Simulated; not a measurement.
# Se8La4Cu4, PBE: a self-consistent calculation at fixed positions

Program: an electronic-structure code (development build), plane waves with its own PAW datasets. The cell is strained, with displaced atoms. It was generated, and needn't be a real material.

## Input

Lengths are in Å, energies in eV and positions fractional. Keys for the starting density, mixing and convergence are left out.

```yaml
crystal:
  lattice:
    - [6.830763, 0.035197, 0.003347]
    - [0.039162, 7.622634, 0.055601]
    - [-0.94837, 0.047475, 7.219498]
  atoms:
    - { symbol: Se, position: [0.585651, 0.274068, 0.003227] }
    - { symbol: Se, position: [0.407619, 0.759535, 0.49937] }
    - { symbol: Se, position: [0.415114, 0.727441, 0.00912] }
    - { symbol: Se, position: [0.582328, 0.222135, 0.497799] }
    - { symbol: La, position: [0.29779, 0.047652, 0.199576] }
    - { symbol: La, position: [0.691317, 0.550978, 0.302234] }
    - { symbol: La, position: [0.674451, 0.948812, 0.801718] }
    - { symbol: La, position: [0.310926, 0.451065, 0.703105] }
    - { symbol: Se, position: [0.086664, 0.403744, 0.273582] }
    - { symbol: Se, position: [0.905006, 0.88192, 0.223604] }
    - { symbol: Se, position: [0.906703, 0.625481, 0.723311] }
    - { symbol: Se, position: [0.100269, 0.104571, 0.784871] }
    - { symbol: Cu, position: [0.070582, 0.652969, 0.044187] }
    - { symbol: Cu, position: [0.939022, 0.153191, 0.44855] }
    - { symbol: Cu, position: [0.920943, 0.340889, 0.943248] }
    - { symbol: Cu, position: [0.068607, 0.844789, 0.555737] }
kpoints:
  mp_grid: { grid: [3, 3, 3], shift: [0.5, 0.0, 0.5] }
magnetization:
  spin_polarized: false
scf:
  occupations: { method: fermi_dirac }
  lower_state_search: "off"
hamiltonian:
  pseudopotentials: { kind: paw }
  xc: pbe
basis:
  ecutwfc: 420
```

## Result

- Free energy: -95274.8227 eV per cell, -5954.6764 eV per atom (its zero depends on the PAW datasets)
- Energy extrapolated to zero smearing: -95274.8219 eV per cell
- Valence electrons: 248
- k-points at the start of the run: 14
- Spin: not polarised

Electrons near each atom are the smooth valence density's integral over a sphere (radii in Å: Se 1.40, La 1.40, Cu 1.40). The spheres may overlap, only waves up to 11 Å⁻¹ are summed, and the values aren't ionic charges.

| Atom | Electrons |
|---|---|
| Se 1 | 15.19 |
| Se 2 | 15.20 |
| Se 3 | 15.20 |
| Se 4 | 15.16 |
| La 5 | 8.18 |
| La 6 | 8.20 |
| La 7 | 8.17 |
| La 8 | 8.18 |
| Se 9 | 15.15 |
| Se 10 | 15.15 |
| Se 11 | 15.16 |
| Se 12 | 15.11 |
| Cu 13 | 18.56 |
| Cu 14 | 18.44 |
| Cu 15 | 18.46 |
| Cu 16 | 18.57 |

Long-wave Fourier components of the smooth valence density, as the integral over the cell of the density times exp(-iG·r), in electrons:

| h k l | d, Å | Re | Im |
|---|---|---|---|
| 0 1 0 | 7.622 | -0.49 | 3.34 |
| 0 0 1 | 7.219 | 1.34 | 0.25 |
| 1 0 0 | 6.773 | 50.2 | -1.06 |
| 1 0 -1 | 5.294 | -0.91 | 0.56 |
| 0 1 1 | 5.280 | -27.6 | 0.89 |
| 0 1 -1 | 5.204 | -27.6 | -2.88 |
| 1 1 0 | 5.093 | 25.2 | 1.41 |
| 1 -1 0 | 5.032 | -23.6 | -2.66 |
| 1 0 1 | 4.647 | 0.25 | 1.54 |
| 1 -1 -1 | 4.351 | -30.6 | -1.57 |
| 1 1 -1 | 4.346 | -26.2 | -1.49 |
| 1 1 1 | 3.999 | -16.2 | -1.00 |
| 1 -1 1 | 3.937 | -15.1 | 0.58 |
| 0 2 0 | 3.811 | -45.0 | -3.54 |

This state isn't known to be the ground state.
